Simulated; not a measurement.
# Se4Au2Br2, PBE: a self-consistent calculation at fixed positions

Program: an electronic-structure code (development build), plane waves with its own PAW datasets. The cell is a known structure type with other elements put in, then strained and with its atoms displaced. It was generated, and needn't be a real material.

## Input

Lengths are in Å, energies in eV and positions fractional. Keys for the starting density, mixing and convergence are left out.

```yaml
crystal:
  lattice:
    - [3.880867, -0.022033, -0.060281]
    - [1.972954, -5.545052, -0.090054]
    - [0.131554, -0.088584, -8.270068]
  atoms:
    - { symbol: Se, position: [0.634974, 0.758005, 0.935681] }
    - { symbol: Se, position: [0.390905, 0.220934, 0.444174] }
    - { symbol: Se, position: [0.397027, 0.222892, 0.03863] }
    - { symbol: Se, position: [0.621511, 0.777455, 0.537185] }
    - { symbol: Au, position: [0.081393, 0.824571, 0.764338] }
    - { symbol: Au, position: [0.904323, 0.179929, 0.251231] }
    - { symbol: Br, position: [0.825572, 0.331156, 0.751181] }
    - { symbol: Br, position: [0.127918, 0.684209, 0.25924] }
kpoints:
  mp_grid: { grid: [5, 3, 2], shift: [0.5, 0.0, 0.5] }
magnetization:
  spin_polarized: false
scf:
  occupations: { method: gaussian, width: 0.0137 }
  lower_state_search: "off"
hamiltonian:
  pseudopotentials: { kind: paw }
  xc: pbe
basis:
  ecutwfc: 420
```

## Result

- Free energy: -53740.6710 eV per cell, -6717.5839 eV per atom (its zero depends on the PAW datasets)
- Energy extrapolated to zero smearing: -53740.6710 eV per cell
- Valence electrons: 116
- k-points at the start of the run: 15
- Spin: not polarised

Electrons near each atom are the smooth valence density's integral over a sphere (radii in Å: Se 1.40, Au 1.40, Br 1.40). The spheres may overlap, only waves up to 11 Å⁻¹ are summed, and the values aren't ionic charges.

| Atom | Electrons |
|---|---|
| Se 1 | 15.02 |
| Se 2 | 14.95 |
| Se 3 | 14.81 |
| Se 4 | 14.81 |
| Au 5 | 17.95 |
| Au 6 | 17.91 |
| Br 7 | 6.05 |
| Br 8 | 6.05 |

Long-wave Fourier components of the smooth valence density, as its integral over the cell times exp(-iG·r), in electrons:

| h k l | d, Å | Re | Im |
|---|---|---|---|
| 0 0 1 | 8.266 | 0.82 | 0.53 |
| 0 1 0 | 5.533 | 17.4 | 0.23 |
| 0 1 1 | 4.644 | -35.6 | -0.58 |
| 0 1 -1 | 4.553 | 33.4 | 0.69 |
| 0 0 2 | 4.133 | 3.58 | 9.09 |
| 1 1 0 | 3.674 | -10.6 | 2.46 |
| 1 0 0 | 3.648 | -8.29 | 4.11 |
| 1 1 1 | 3.404 | 2.96 | 0.66 |
| 1 0 1 | 3.365 | -0.07 | -0.03 |
| 0 1 2 | 3.345 | -5.90 | 0.52 |
| 1 1 -1 | 3.312 | 0.42 | 1.71 |
| 1 0 -1 | 3.310 | 2.69 | -0.25 |
| 0 1 -2 | 3.278 | 0.78 | -1.32 |
| 1 1 2 | 2.797 | -46.6 | -0.96 |

This state isn't known to be the ground state.
